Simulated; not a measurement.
# S2NaCr, a composed functional: a self-consistent calculation at fixed positions

Program: an electronic-structure code (development build), plane waves with its own PAW datasets. The cell matches entry 1539842 of the Crystallography Open Database, at 1.046 times its volume per atom.

## Input

Lengths are in Å, energies in eV and positions fractional. Keys for the starting density, mixing and convergence are left out.

```yaml
crystal:
  lattice:
    - [1.78145739, 1.02852519, 6.62167204]
    - [-1.78145739, 1.02852519, 6.62167204]
    - [0.0, -2.05705037, 6.62167204]
  atoms:
    - { symbol: S, position: [0.264, 0.264, 0.264] }
    - { symbol: S, position: [0.736, 0.736, 0.736] }
    - { symbol: Na, position: [0.5, 0.5, 0.5] }
    - { symbol: Cr, position: [0.0, 0.0, 0.0] }
kpoints:
  mp_grid: { grid: [6, 6, 6], shift: [0.0, 0.0, 0.0] }
magnetization:
  spin_polarized: false
scf:
  occupations: { method: fermi_dirac, width: 0.0109 }
  lower_state_search: "off"
hamiltonian:
  pseudopotentials: { kind: paw }
  xc: { exchange: { rpw86: 0.37, slater: 0.63 }, correlation: lda }
basis:
  ecutwfc: 420
```

## Result

- Free energy: -6631.2750 eV per cell, -1657.8187 eV per atom (its zero depends on the PAW datasets)
- Energy extrapolated to zero smearing: -6631.2722 eV per cell
- Valence electrons: 35
- k-points at the start of the run: 32
- Spin: not polarised

Electrons near each atom are the smooth valence density's integral over a sphere (radii in Å: S 1.32, Na 1.40, Cr 1.40). The spheres may overlap, only waves up to 11 Å⁻¹ are summed, and the values aren't ionic charges.

| Atom | Electrons |
|---|---|
| S 1 | 5.37 |
| S 2 | 5.37 |
| Na 3 | 8.33 |
| Cr 4 | 13.25 |

Long-wave Fourier components of the smooth valence density, as its integral over the cell times exp(-iG·r), in electrons:

| h k l | d, Å | Re | Im |
|---|---|---|---|
| 1 1 1 | 6.622 | 7.11 | 0.00 |
| 2 2 2 | 3.311 | 11.4 | 0.00 |
| 0 1 0 | 3.049 | 2.29 | 0.00 |
| 1 0 0 | 3.049 | 2.29 | 0.00 |
| 0 0 1 | 3.049 | 2.29 | 0.00 |
| 0 1 1 | 2.947 | 10.8 | 0.00 |
| 1 0 1 | 2.947 | 10.8 | 0.00 |
| 1 1 0 | 2.947 | 10.8 | 0.00 |
| 1 2 1 | 2.621 | 18.5 | 0.00 |
| 2 1 1 | 2.621 | 18.5 | 0.00 |
| 1 1 2 | 2.621 | 18.5 | 0.00 |
| 1 2 2 | 2.437 | 0.54 | 0.00 |
| 2 2 1 | 2.437 | 0.54 | 0.00 |
| 2 1 2 | 2.437 | 0.54 | 0.00 |

This state isn't known to be the ground state.
